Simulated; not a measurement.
# YCo2Si2, r2SCAN +U: a self-consistent calculation at fixed positions

Program: an electronic-structure code (development build), plane waves with its own PAW datasets. The cell is a slab in vacuum. It was generated, and needn't be a real material.

## Input

Lengths are in Å, energies in eV and positions fractional. Keys for the starting density, mixing and convergence are left out.

```yaml
crystal:
  lattice:
    - [5.514407, 0.0, 0.0]
    - [-0.0195, -5.417245, 0.0]
    - [0.0, 0.0, 18.38675373]
  atoms:
    - { symbol: "Y", position: [0.268414, 0.155366, 0.50912734] }
    - { symbol: Co, position: [0.499042, 0.625803, 0.50687066] }
    - { symbol: Co, position: [0.983164, 0.644182, 0.50446428] }
    - { symbol: Si, position: [0.718904, 0.962926, 0.53771067] }
    - { symbol: Si, position: [0.761569, 0.283026, 0.46228933] }
kpoints:
  mp_grid: { grid: [3, 4, 1], shift: [0.5, 0.0, 0.0] }
magnetization:
  spin_polarized: false
scf:
  occupations: { method: fermi_dirac }
  lower_state_search: "off"
hamiltonian:
  pseudopotentials: { kind: paw }
  xc: r2scan
  hubbard: { projectors: atomic, sites: [{ species: Co, l: d, u_eff: 2.02 }] }
efield:
  axis: 3
  dipole_correction: true
  amplitude: -0.283
basis:
  ecutwfc: 500
```

## Result

- Free energy: -15392.8079 eV per cell, -3078.5616 eV per atom (its zero depends on the PAW datasets)
- Energy extrapolated to zero smearing: -15392.7417 eV per cell
- Valence electrons: 53
- k-points at the start of the run: 7
- Spin: not polarised

Electrons near each atom are the smooth valence density's integral over a sphere (radii in Å: Y 1.40, Co 1.39, Si 1.40). The spheres may overlap, only waves up to 11 Å⁻¹ are summed, and the values aren't ionic charges.

| Atom | Electrons |
|---|---|
| Y 1 | 8.79 |
| Co 2 | 16.48 |
| Co 3 | 16.39 |
| Si 4 | 3.50 |
| Si 5 | 3.33 |

Eigenvalues of the Hubbard occupation matrices (for one spin):

- Co 2 3d: 0.62 0.78 0.87 0.91 0.97
- Co 3 3d: 0.58 0.78 0.88 0.91 0.97

Long-wave Fourier components of the smooth valence density, as its integral over the cell times exp(-iG·r), in electrons:

| h k l | d, Å | Re | Im |
|---|---|---|---|
| 0 0 1 | 18.387 | -51.9 | 1.86 |
| 0 0 2 | 9.193 | 48.8 | -3.54 |
| 0 0 3 | 6.129 | -44.5 | 4.93 |
| 1 0 0 | 5.514 | -1.43 | -1.13 |
| 0 1 0 | 5.417 | -13.8 | 14.4 |
| 1 0 1 | 5.282 | 1.77 | 0.85 |
| 1 0 -1 | 5.282 | 0.98 | 1.77 |
| 0 1 1 | 5.196 | 12.6 | -14.2 |
| 0 1 -1 | 5.196 | 14.9 | -14.6 |
| 1 0 2 | 4.729 | -1.99 | -0.93 |
| 1 0 -2 | 4.729 | -0.47 | -2.65 |
| 0 1 2 | 4.667 | -11.6 | 14.1 |
| 0 1 -2 | 4.667 | -15.9 | 14.7 |
| 0 0 4 | 4.597 | 39.6 | -6.02 |

This state isn't known to be the ground state.
